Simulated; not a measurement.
# Au2Sb2Yb2Pd, a composed functional: a self-consistent calculation at fixed positions

Program: an electronic-structure code (development build), plane waves with its own PAW datasets. The cell is a crystal's, with a point defect. It was generated, and needn't be a real material.

## Input

Lengths are in Å, energies in eV and positions fractional. Keys for the starting density, mixing and convergence are left out.

```yaml
crystal:
  lattice:
    - [-3.415814, -0.036304, 3.522971]
    - [3.457473, 0.056397, 3.564631]
    - [0.092701, 6.831009, 0.020094]
  atoms:
    - { symbol: Au, position: [0.004574, 0.001139, 0.007958] }
    - { symbol: Au, position: [0.541415, 0.509068, 0.505425] }
    - { symbol: Sb, position: [0.933005, 0.940384, 0.464267] }
    - { symbol: Sb, position: [0.475268, 0.495583, 0.973161] }
    - { symbol: Yb, position: [0.952863, 0.457791, 0.267353] }
    - { symbol: Yb, position: [0.477405, 0.963243, 0.7958] }
    - { symbol: Pd, position: [0.000969, 0.537578, 0.756033] }
kpoints:
  mp_grid: { grid: [4, 4, 3], shift: [0.0, 0.5, 0.5] }
magnetization:
  spin_polarized: false
scf:
  occupations: { method: cold, width: 0.013 }
  lower_state_search: standard
hamiltonian:
  pseudopotentials: { kind: paw }
  xc: { exchange: r2scan, correlation: pbe }
basis:
  ecutwfc: 500
```

## Result

- Free energy: -73915.6330 eV per cell, -10559.3761 eV per atom (its zero depends on the PAW datasets)
- Energy extrapolated to zero smearing: -73915.6331 eV per cell
- Valence electrons: 134
- k-points at the start of the run: 24
- Spin: not polarised

Electrons near each atom are the smooth valence density's integral over a sphere (radii in Å: Au 1.40, Sb 1.40, Yb 1.40, Pd 1.40). The spheres may overlap, only waves up to 11 Å⁻¹ are summed, and the values aren't ionic charges.

| Atom | Electrons |
|---|---|
| Au 1 | 17.88 |
| Au 2 | 17.87 |
| Sb 3 | 13.19 |
| Sb 4 | 13.30 |
| Yb 5 | 22.20 |
| Yb 6 | 22.20 |
| Pd 7 | 17.23 |

Long-wave Fourier components of the smooth valence density, as its integral over the cell times exp(-iG·r), in electrons:

| h k l | d, Å | Re | Im |
|---|---|---|---|
| 0 0 1 | 6.829 | 4.60 | 14.6 |
| 0 1 0 | 4.963 | -15.4 | 7.78 |
| 1 0 0 | 4.904 | 14.0 | 9.60 |
| 0 1 1 | 4.060 | 3.36 | 13.7 |
| 1 0 -1 | 4.013 | -8.19 | 15.6 |
| 0 1 -1 | 3.971 | 26.2 | -20.0 |
| 1 0 1 | 3.955 | 10.3 | -38.3 |
| 1 1 0 | 3.544 | -1.57 | -8.63 |
| 1 -1 0 | 3.436 | -2.28 | -3.15 |
| 0 0 2 | 3.414 | -0.68 | 19.9 |
| 1 1 1 | 3.152 | -4.78 | -14.8 |
| 1 1 -1 | 3.138 | 4.59 | 10.6 |
| 1 -1 -1 | 3.103 | -3.70 | 15.0 |
| 1 -1 1 | 3.036 | -2.32 | -8.25 |

This state isn't known to be the ground state.
